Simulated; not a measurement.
# NS2Cl5Sb, PBE: a self-consistent calculation at fixed positions

Program: an electronic-structure code (development build), plane waves with its own PAW datasets. The cell is a crystal's, with a point defect. It was generated, and needn't be a real material.

## Input

Lengths are in Å, energies in eV and positions fractional. Keys for the starting density, mixing and convergence are left out.

```yaml
crystal:
  lattice:
    - [0.067831, 0.035389, 6.953249]
    - [4.743103, -3.990146, 3.501271]
    - [4.677109, 3.992288, -3.412054]
  atoms:
    - { symbol: "N", position: [0.008489, 0.491745, 0.511477] }
    - { symbol: S, position: [0.188259, 0.3187, 0.69531] }
    - { symbol: S, position: [0.823009, 0.685499, 0.323864] }
    - { symbol: Cl, position: [0.293641, 0.70909, 0.293413] }
    - { symbol: Sb, position: [0.001236, 0.998407, 0.005089] }
    - { symbol: Cl, position: [0.244521, 0.175925, 0.176089] }
    - { symbol: Cl, position: [0.235204, 0.817098, 0.818317] }
    - { symbol: Cl, position: [0.763959, 0.169908, 0.176007] }
    - { symbol: Cl, position: [0.764278, 0.817349, 0.82667] }
kpoints:
  mp_grid: { grid: [4, 3, 3], shift: [0.5, 0.5, 0.5] }
magnetization:
  spin_polarized: false
scf:
  occupations: { method: fermi_dirac }
  lower_state_search: "off"
hamiltonian:
  pseudopotentials: { kind: paw }
  xc: pbe
basis:
  ecutwfc: 420
```

## Result

- Free energy: -14071.6010 eV per cell, -1563.5112 eV per atom (its zero depends on the PAW datasets)
- Energy extrapolated to zero smearing: -14071.5350 eV per cell
- Valence electrons: 67
- k-points at the start of the run: 18
- Spin: not polarised

Electrons near each atom are the smooth valence density's integral over a sphere (radii in Å: N 1.02, S 1.32, Cl 1.28, Sb 1.40). The spheres may overlap, only waves up to 11 Å⁻¹ are summed, and the values aren't ionic charges.

| Atom | Electrons |
|---|---|
| N 1 | 5.48 |
| S 2 | 6.07 |
| S 3 | 5.73 |
| Cl 4 | 6.25 |
| Sb 5 | 13.31 |
| Cl 6 | 6.21 |
| Cl 7 | 6.22 |
| Cl 8 | 6.26 |
| Cl 9 | 6.22 |

Long-wave Fourier components of the smooth valence density, as its integral over the cell times exp(-iG·r), in electrons:

| h k l | d, Å | Re | Im |
|---|---|---|---|
| 0 0 1 | 6.106 | 13.5 | -5.60 |
| 0 1 0 | 6.104 | 13.3 | 6.15 |
| 1 1 0 | 5.646 | 5.26 | 0.89 |
| 1 0 -1 | 5.543 | 5.30 | -0.07 |
| 1 0 0 | 5.279 | 20.2 | -5.95 |
| 1 1 -1 | 5.226 | 19.5 | 6.21 |
| 0 1 1 | 4.709 | 15.9 | -1.44 |
| 0 1 -1 | 4.009 | 24.5 | -1.35 |
| 1 1 1 | 3.540 | 13.8 | -4.45 |
| 1 2 0 | 3.524 | 14.2 | 4.70 |
| 1 -1 -1 | 3.489 | 14.1 | -3.79 |
| 2 1 -1 | 3.476 | 6.84 | 0.09 |
| 1 0 -2 | 3.474 | 13.9 | 5.30 |
| 1 0 1 | 3.281 | 6.87 | 2.16 |

This state isn't known to be the ground state.
